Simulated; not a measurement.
# Ge2BLi4, r2SCAN: a self-consistent calculation at fixed positions

Program: an electronic-structure code (development build), plane waves with its own PAW datasets. The cell matches entry 2020535 of the Crystallography Open Database, at 1.010 times its volume per atom.

## Input

Lengths are in Å, energies in eV and positions fractional. Keys for the starting density, mixing and convergence are left out.

```yaml
crystal:
  lattice:
    - [2.23782664, 1.29201212, 6.12759007]
    - [-2.23782664, 1.29201212, 6.12759007]
    - [0.0, -2.58402423, 6.12759007]
  atoms:
    - { symbol: Ge, position: [0.40695, 0.40695, 0.40695] }
    - { symbol: Ge, position: [0.26645, 0.26645, 0.26645] }
    - { symbol: B, position: [0.1244, 0.1244, 0.1244] }
    - { symbol: Li, position: [0.836, 0.836, 0.836] }
    - { symbol: Li, position: [0.7006, 0.7006, 0.7006] }
    - { symbol: Li, position: [0.9967, 0.9967, 0.9967] }
    - { symbol: Li, position: [0.541, 0.541, 0.541] }
kpoints:
  mp_grid: { grid: [5, 5, 5], shift: [0.0, 0.0, 0.0] }
magnetization:
  spin_polarized: false
scf:
  occupations: { method: methfessel_paxton, width: 0.2869 }
  lower_state_search: "off"
hamiltonian:
  pseudopotentials: { kind: paw }
  xc: r2scan
basis:
  ecutwfc: 500
```

## Result

- Free energy: -9581.8206 eV per cell, -1368.8315 eV per atom (its zero depends on the PAW datasets)
- Energy extrapolated to zero smearing: -9581.8175 eV per cell
- Valence electrons: 43
- k-points at the start of the run: 19
- Spin: not polarised

Electrons near each atom are the smooth valence density's integral over a sphere (radii in Å: Ge 1.40, B 1.15, Li 1.40). The spheres may overlap, only waves up to 11 Å⁻¹ are summed, and the values aren't ionic charges.

| Atom | Electrons |
|---|---|
| Ge 1 | 12.88 |
| Ge 2 | 12.88 |
| B 3 | 2.21 |
| Li 4 | 2.60 |
| Li 5 | 2.71 |
| Li 6 | 2.77 |
| Li 7 | 2.73 |

Long-wave Fourier components of the smooth valence density, as its integral over the cell times exp(-iG·r), in electrons:

| h k l | d, Å | Re | Im |
|---|---|---|---|
| 1 1 1 | 6.128 | 4.65 | -1.53 |
| 0 1 0 | 3.793 | -8.41 | -13.8 |
| 1 0 0 | 3.793 | -8.41 | -13.8 |
| 0 0 1 | 3.793 | -8.41 | -13.8 |
| 0 1 1 | 3.571 | -5.00 | 9.92 |
| 1 0 1 | 3.571 | -5.00 | 9.92 |
| 1 1 0 | 3.571 | -5.00 | 9.92 |
| 2 2 2 | 3.064 | -13.0 | 0.06 |
| 1 1 2 | 2.963 | 3.21 | 1.82 |
| 1 2 1 | 2.963 | 3.21 | 1.82 |
| 2 1 1 | 2.963 | 3.21 | 1.82 |
| 1 2 2 | 2.667 | 3.86 | -8.74 |
| 2 1 2 | 2.667 | 3.86 | -8.74 |
| 2 2 1 | 2.667 | 3.86 | -8.74 |

This state isn't known to be the ground state.
